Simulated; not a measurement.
# Sr2As8Rh12, a composed functional: a self-consistent calculation at fixed positions

Program: an electronic-structure code (development build), plane waves with its own PAW datasets. The cell is a slab in vacuum. It was generated, and needn't be a real material.

## Input

Lengths are in Å, energies in eV and positions fractional. Keys for the starting density, mixing and convergence are left out.

```yaml
crystal:
  lattice:
    - [7.298987, 0.0, 0.0]
    - [-3.158239, 6.593048, 0.0]
    - [0.0, 0.0, 17.942401]
  atoms:
    - { symbol: Sr, position: [0.016336, 0.000153, 0.16121] }
    - { symbol: Sr, position: [0.049436, 0.033497, 0.371745] }
    - { symbol: As, position: [0.826814, 0.196868, 0.051291] }
    - { symbol: As, position: [0.83708, 0.21327, 0.265112] }
    - { symbol: As, position: [0.38907, 0.191707, 0.055679] }
    - { symbol: As, position: [0.411086, 0.193284, 0.26928] }
    - { symbol: As, position: [0.81844, 0.623414, 0.053199] }
    - { symbol: As, position: [0.842024, 0.634598, 0.264894] }
    - { symbol: Rh, position: [0.546294, 0.465401, 0.161527] }
    - { symbol: Rh, position: [0.577447, 0.484605, 0.372567] }
    - { symbol: Rh, position: [0.957888, 0.479663, 0.156145] }
    - { symbol: Rh, position: [0.96481, 0.484838, 0.370602] }
    - { symbol: Rh, position: [0.550224, 0.070755, 0.157097] }
    - { symbol: Rh, position: [0.568945, 0.083546, 0.372704] }
    - { symbol: As, position: [0.360422, 0.680962, 0.160465] }
    - { symbol: As, position: [0.378955, 0.69266, 0.373925] }
    - { symbol: Rh, position: [0.208827, 0.810193, 0.047706] }
    - { symbol: Rh, position: [0.229027, 0.816201, 0.270015] }
    - { symbol: Rh, position: [0.599029, 0.796478, 0.05255] }
    - { symbol: Rh, position: [0.618763, 0.807192, 0.263071] }
    - { symbol: Rh, position: [0.210186, 0.413958, 0.055805] }
    - { symbol: Rh, position: [0.228347, 0.414097, 0.268405] }
kpoints:
  mp_grid: { grid: [3, 3, 1], shift: [0.0, 0.5, 0.0] }
magnetization:
  spin_polarized: false
scf:
  occupations: { method: fermi_dirac, width: 0.0739 }
  lower_state_search: "off"
hamiltonian:
  pseudopotentials: { kind: paw }
  xc: { exchange: r2scan, correlation: pbesol }
basis:
  ecutwfc: 500
```

## Result

- Free energy: -123166.7456 eV per cell, -5598.4884 eV per atom (its zero depends on the PAW datasets)
- Energy extrapolated to zero smearing: -123166.6161 eV per cell
- Valence electrons: 344
- k-points at the start of the run: 5
- Spin: not polarised

Electrons near each atom are the smooth valence density's integral over a sphere (radii in Å: Sr 1.40, As 1.40, Rh 1.40). The spheres may overlap, only waves up to 11 Å⁻¹ are summed, and the values aren't ionic charges.

| Atom | Electrons |
|---|---|
| Sr 1 | 8.14 |
| Sr 2 | 8.04 |
| As 3 | 14.00 |
| As 4 | 14.20 |
| As 5 | 14.10 |
| As 6 | 14.36 |
| As 7 | 14.09 |
| As 8 | 14.33 |
| Rh 9 | 16.26 |
| Rh 10 | 16.10 |
| Rh 11 | 16.27 |
| Rh 12 | 16.10 |
| Rh 13 | 16.29 |
| Rh 14 | 16.14 |
| As 15 | 14.50 |
| As 16 | 14.19 |
| Rh 17 | 16.13 |
| Rh 18 | 16.39 |
| Rh 19 | 16.18 |
| Rh 20 | 16.36 |
| Rh 21 | 16.18 |
| Rh 22 | 16.31 |

Long-wave Fourier components of the smooth valence density, as its integral over the cell times exp(-iG·r), in electrons:

| h k l | d, Å | Re | Im |
|---|---|---|---|
| 0 0 1 | 17.942 | 68.1 | -241 |
| 0 0 2 | 8.971 | -49.2 | -30.2 |
| 0 1 0 | 6.593 | -34.4 | 10.5 |
| 1 0 0 | 6.583 | -37.2 | -2.14 |
| 0 1 1 | 6.189 | 5.96 | 30.3 |
| 0 1 -1 | 6.189 | -6.59 | -21.6 |
| 1 -1 0 | 6.181 | -37.3 | 7.46 |
| 1 0 1 | 6.180 | -0.19 | 22.7 |
| 1 0 -1 | 6.180 | 0.81 | -33.8 |
| 0 0 3 | 5.981 | 56.7 | -44.1 |
| 1 -1 1 | 5.844 | 4.23 | 31.1 |
| 1 -1 -1 | 5.844 | -5.30 | -23.4 |
| 0 1 2 | 5.313 | 7.93 | 0.30 |
| 0 1 -2 | 5.313 | 5.25 | -0.71 |

This state isn't known to be the ground state.
